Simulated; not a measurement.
# Y2As2O8, PBE: a self-consistent calculation at fixed positions

Program: an electronic-structure code (development build), plane waves with its own PAW datasets. The cell is a slab in vacuum. It was generated, and needn't be a real material.

## Input

Lengths are in Å, energies in eV and positions fractional. Keys for the starting density, mixing and convergence are left out.

```yaml
crystal:
  lattice:
    - [5.668694, 0.0, 0.0]
    - [0.779607, 9.067795, 0.0]
    - [0.0, 0.0, 12.302888]
  atoms:
    - { symbol: "Y", position: [0.818511, 0.724959, 0.128033] }
    - { symbol: "Y", position: [0.940158, 0.092981, 0.168752] }
    - { symbol: As, position: [0.460629, 0.966148, 0.011844] }
    - { symbol: As, position: [0.643501, 0.340598, 0.07093] }
    - { symbol: O, position: [0.218692, 0.075922, 0.048989] }
    - { symbol: O, position: [0.046119, 0.863725, 0.197761] }
    - { symbol: O, position: [0.097453, 0.579051, 0.114325] }
    - { symbol: O, position: [0.610137, 0.536194, 0.0585] }
    - { symbol: O, position: [0.882036, 0.245402, 0.029915] }
    - { symbol: O, position: [0.509111, 0.790085, 0.017388] }
    - { symbol: O, position: [0.642819, 0.259517, 0.192543] }
    - { symbol: O, position: [0.732029, 0.968644, 0.082087] }
kpoints:
  mp_grid: { grid: [3, 2, 1], shift: [0.0, 0.5, 0.0] }
magnetization:
  spin_polarized: false
scf:
  occupations: { method: fermi_dirac }
  lower_state_search: "off"
hamiltonian:
  pseudopotentials: { kind: paw }
  xc: pbe
basis:
  ecutwfc: 420
```

## Result

- Free energy: -21944.2597 eV per cell, -1828.6883 eV per atom (its zero depends on the PAW datasets)
- Energy extrapolated to zero smearing: -21944.1446 eV per cell
- Valence electrons: 100
- k-points at the start of the run: 3
- Spin: not polarised

Electrons near each atom are the smooth valence density's integral over a sphere (radii in Å: Y 1.40, As 1.40, O 0.95). The spheres may overlap, only waves up to 11 Å⁻¹ are summed, and the values aren't ionic charges.

| Atom | Electrons |
|---|---|
| Y 1 | 9.32 |
| Y 2 | 9.35 |
| As 3 | 16.07 |
| As 4 | 16.00 |
| O 5 | 5.74 |
| O 6 | 5.60 |
| O 7 | 5.44 |
| O 8 | 5.57 |
| O 9 | 5.80 |
| O 10 | 5.82 |
| O 11 | 5.79 |
| O 12 | 5.82 |

Long-wave Fourier components of the smooth valence density, as its integral over the cell times exp(-iG·r), in electrons:

| h k l | d, Å | Re | Im |
|---|---|---|---|
| 0 0 1 | 12.303 | 76.4 | -47.4 |
| 0 1 0 | 9.068 | 17.8 | -3.50 |
| 0 1 1 | 7.299 | 10.6 | -8.53 |
| 0 1 -1 | 7.299 | 15.0 | 3.31 |
| 0 0 2 | 6.151 | 31.1 | -56.7 |
| 1 0 0 | 5.648 | -7.78 | 24.7 |
| 1 0 1 | 5.133 | 1.13 | 9.57 |
| 1 0 -1 | 5.133 | -29.1 | 25.9 |
| 0 1 2 | 5.091 | 2.75 | -3.91 |
| 0 1 -2 | 5.091 | 8.09 | 1.17 |
| 1 1 0 | 4.990 | 10.6 | -5.95 |
| 1 1 1 | 4.624 | 9.79 | -24.5 |
| 1 1 -1 | 4.624 | -5.52 | 1.79 |
| 1 -1 0 | 4.620 | -8.72 | -9.59 |

This state isn't known to be the ground state.
